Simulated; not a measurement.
# Rh4KClO6, PBE: a self-consistent calculation at fixed positions

Program: an electronic-structure code (development build), plane waves with its own PAW datasets. The cell is a known structure type with other elements put in, at an estimated volume. It was generated, and needn't be a real material.

## Input

Lengths are in Å, energies in eV and positions fractional. Keys for the starting density, mixing and convergence are left out.

```yaml
crystal:
  lattice:
    - [4.958057, 0.0, 0.0]
    - [-2.479028, 4.293807, 0.0]
    - [0.0, 0.0, 8.395061]
  atoms:
    - { symbol: Rh, position: [0.33333, 0.66667, 0.29528] }
    - { symbol: Rh, position: [0.66667, 0.33333, 0.29528] }
    - { symbol: Rh, position: [0.33333, 0.66667, 0.70472] }
    - { symbol: Rh, position: [0.66667, 0.33333, 0.70472] }
    - { symbol: K, position: [0.0, 0.0, 0.0] }
    - { symbol: Cl, position: [0.0, 0.0, 0.5] }
    - { symbol: O, position: [0.5, 0.5, 0.1861] }
    - { symbol: O, position: [0.0, 0.5, 0.1861] }
    - { symbol: O, position: [0.5, 0.0, 0.1861] }
    - { symbol: O, position: [0.5, 0.5, 0.8139] }
    - { symbol: O, position: [0.5, 0.0, 0.8139] }
    - { symbol: O, position: [0.0, 0.5, 0.8139] }
kpoints:
  mp_grid: { grid: [4, 4, 2], shift: [0.0, 0.0, 0.5] }
magnetization:
  spin_polarized: false
scf:
  occupations: { method: fermi_dirac, width: 0.0153 }
  lower_state_search: "off"
hamiltonian:
  pseudopotentials: { kind: paw }
  xc: pbe
basis:
  ecutwfc: 420
```

## Result

- Free energy: -31615.3568 eV per cell, -2634.6131 eV per atom (its zero depends on the PAW datasets)
- Energy extrapolated to zero smearing: -31615.3568 eV per cell
- Valence electrons: 120
- k-points at the start of the run: 4
- Spin: not polarised

Electrons near each atom are the smooth valence density's integral over a sphere (radii in Å: Rh 1.40, K 1.40, Cl 1.28, O 0.95). The spheres may overlap, only waves up to 11 Å⁻¹ are summed, and the values aren't ionic charges.

| Atom | Electrons |
|---|---|
| Rh 1 | 18.13 |
| Rh 2 | 18.13 |
| Rh 3 | 18.13 |
| Rh 4 | 18.13 |
| K 5 | 7.85 |
| Cl 6 | 6.11 |
| O 7 | 6.03 |
| O 8 | 6.03 |
| O 9 | 6.03 |
| O 10 | 6.03 |
| O 11 | 6.03 |
| O 12 | 6.03 |

Long-wave Fourier components of the smooth valence density, as its integral over the cell times exp(-iG·r), in electrons:

| h k l | d, Å | Re | Im |
|---|---|---|---|
| 0 0 1 | 8.395 | -2.41 | 0.00 |
| 0 1 0 | 4.294 | -25.3 | 0.00 |
| 1 0 0 | 4.294 | -25.3 | 0.00 |
| 1 -1 0 | 4.294 | -25.3 | 0.00 |
| 0 0 2 | 4.197 | -53.7 | 0.00 |
| 0 1 1 | 3.823 | 4.62 | 0.00 |
| 0 1 -1 | 3.823 | 4.62 | 0.00 |
| 1 0 1 | 3.823 | 4.62 | 0.00 |
| 1 0 -1 | 3.823 | 4.62 | 0.00 |
| 1 -1 1 | 3.823 | 4.62 | 0.00 |
| 1 -1 -1 | 3.823 | 4.62 | 0.00 |
| 0 1 2 | 3.002 | 32.5 | 0.00 |
| 0 1 -2 | 3.002 | 32.5 | 0.00 |
| 1 0 2 | 3.002 | 32.5 | 0.00 |

This state isn't known to be the ground state.
